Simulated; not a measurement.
# HfRh, a composed functional: a self-consistent calculation at fixed positions

Program: an electronic-structure code (development build), plane waves with its own PAW datasets. The cell is a known structure type with other elements put in, at an estimated volume. It was generated, and needn't be a real material.

## Input

Lengths are in Å, energies in eV and positions fractional. Keys for the starting density, mixing and convergence are left out.

```yaml
crystal:
  lattice:
    - [3.135972, 0.0, 0.0]
    - [0.0, 3.135972, 0.0]
    - [0.0, 0.0, 3.135972]
  atoms:
    - { symbol: Hf, position: [0.0, 0.0, 0.0] }
    - { symbol: Rh, position: [0.5, 0.5, 0.5] }
kpoints:
  mp_grid: { grid: [4, 4, 4], shift: [0, 0, 0] }
magnetization:
  spin_polarized: false
scf:
  occupations: { method: fermi_dirac, width: 0.0361 }
hamiltonian:
  pseudopotentials: { kind: paw }
  xc:
    exchange: pbe
    correlation: pbe
    exx: [{ coeff: 0.246, omega: 1.193 }, { coeff: 0.053 }]
basis:
  ecutwfc: 420
```

## Result

The hybrid ran on the mesh above. Its free energy and density were then corrected to a 6×6×6 mesh, by adding the change that a PBE run showed between the two meshes.

- Free energy: -22127.1883 eV per cell, -11063.5941 eV per atom (its zero depends on the PAW datasets)
- Valence electrons: 43
- k-points at the start of the run: 10
- Spin: not polarised

Electrons near each atom are the smooth valence density's integral over a sphere (radii in Å: Hf 1.40, Rh 1.40). The spheres may overlap, only waves up to 11 Å⁻¹ are summed, and the values aren't ionic charges.

| Atom | Electrons |
|---|---|
| Hf 1 | 24.31 |
| Rh 2 | 16.69 |

Long-wave Fourier components of the smooth valence density, as its integral over the cell times exp(-iG·r), in electrons:

| h k l | d, Å | Re | Im |
|---|---|---|---|
| 0 0 1 | 3.136 | 6.75 | 0.00 |
| 0 1 0 | 3.136 | 6.75 | 0.00 |
| 1 0 0 | 3.136 | 6.75 | 0.00 |
| 0 1 1 | 2.217 | 21.3 | 0.00 |
| 0 1 -1 | 2.217 | 21.3 | 0.00 |
| 1 0 1 | 2.217 | 21.3 | 0.00 |
| 1 0 -1 | 2.217 | 21.3 | 0.00 |
| 1 1 0 | 2.217 | 21.3 | 0.00 |
| 1 -1 0 | 2.217 | 21.3 | 0.00 |
| 1 1 1 | 1.811 | 5.15 | 0.00 |
| 1 1 -1 | 1.811 | 5.15 | 0.00 |
| 1 -1 1 | 1.811 | 5.15 | 0.00 |
| 1 -1 -1 | 1.811 | 5.15 | 0.00 |
| 0 0 2 | 1.568 | 12.6 | 0.00 |

This state isn't known to be the ground state.
